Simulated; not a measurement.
# Ce3Pb, PBE: a self-consistent calculation at fixed positions

Program: an electronic-structure code (development build), plane waves with its own PAW datasets. The cell is a known structure type with other elements put in, at an estimated volume. It was generated, and needn't be a real material.

## Input

Lengths are in Å, energies in eV and positions fractional. Keys for the starting density, mixing and convergence are left out.

```yaml
crystal:
  lattice:
    - [5.111613, 0.0, 0.0]
    - [0.0, 5.111613, 0.0]
    - [0.0, 0.0, 5.111613]
  atoms:
    - { symbol: Ce, position: [0.0, 0.5, 0.5] }
    - { symbol: Ce, position: [0.5, 0.0, 0.5] }
    - { symbol: Ce, position: [0.5, 0.5, 0.0] }
    - { symbol: Pb, position: [0.0, 0.0, 0.0] }
kpoints:
  mp_grid: { grid: [4, 4, 4], shift: [0.0, 0.0, 0.0] }
magnetization:
  spin_polarized: false
scf:
  occupations: { method: methfessel_paxton, width: 0.1273 }
  lower_state_search: "off"
hamiltonian:
  pseudopotentials: { kind: paw }
  xc: pbe
basis:
  ecutwfc: 420
```

## Result

- Free energy: -31633.6895 eV per cell, -7908.4224 eV per atom (its zero depends on the PAW datasets)
- Energy extrapolated to zero smearing: -31633.6874 eV per cell
- Valence electrons: 50
- k-points at the start of the run: 10
- Spin: not polarised

Electrons near each atom are the smooth valence density's integral over a sphere (radii in Å: Ce 1.40, Pb 1.40). The spheres may overlap, only waves up to 11 Å⁻¹ are summed, and the values aren't ionic charges.

| Atom | Electrons |
|---|---|
| Ce 1 | 9.35 |
| Ce 2 | 9.35 |
| Ce 3 | 9.35 |
| Pb 4 | 12.07 |

Long-wave Fourier components of the smooth valence density, as its integral over the cell times exp(-iG·r), in electrons:

| h k l | d, Å | Re | Im |
|---|---|---|---|
| 0 0 1 | 5.112 | 2.70 | 0.00 |
| 0 1 0 | 5.112 | 2.70 | 0.00 |
| 1 0 0 | 5.112 | 2.70 | 0.00 |
| 0 1 1 | 3.615 | 3.04 | 0.00 |
| 0 1 -1 | 3.615 | 3.04 | 0.00 |
| 1 0 1 | 3.615 | 3.04 | 0.00 |
| 1 0 -1 | 3.615 | 3.04 | 0.00 |
| 1 1 0 | 3.615 | 3.04 | 0.00 |
| 1 -1 0 | 3.615 | 3.04 | 0.00 |
| 1 1 1 | 2.951 | 20.5 | 0.00 |
| 1 1 -1 | 2.951 | 20.5 | 0.00 |
| 1 -1 1 | 2.951 | 20.5 | 0.00 |
| 1 -1 -1 | 2.951 | 20.5 | 0.00 |
| 0 0 2 | 2.556 | 16.1 | 0.00 |

This state isn't known to be the ground state.
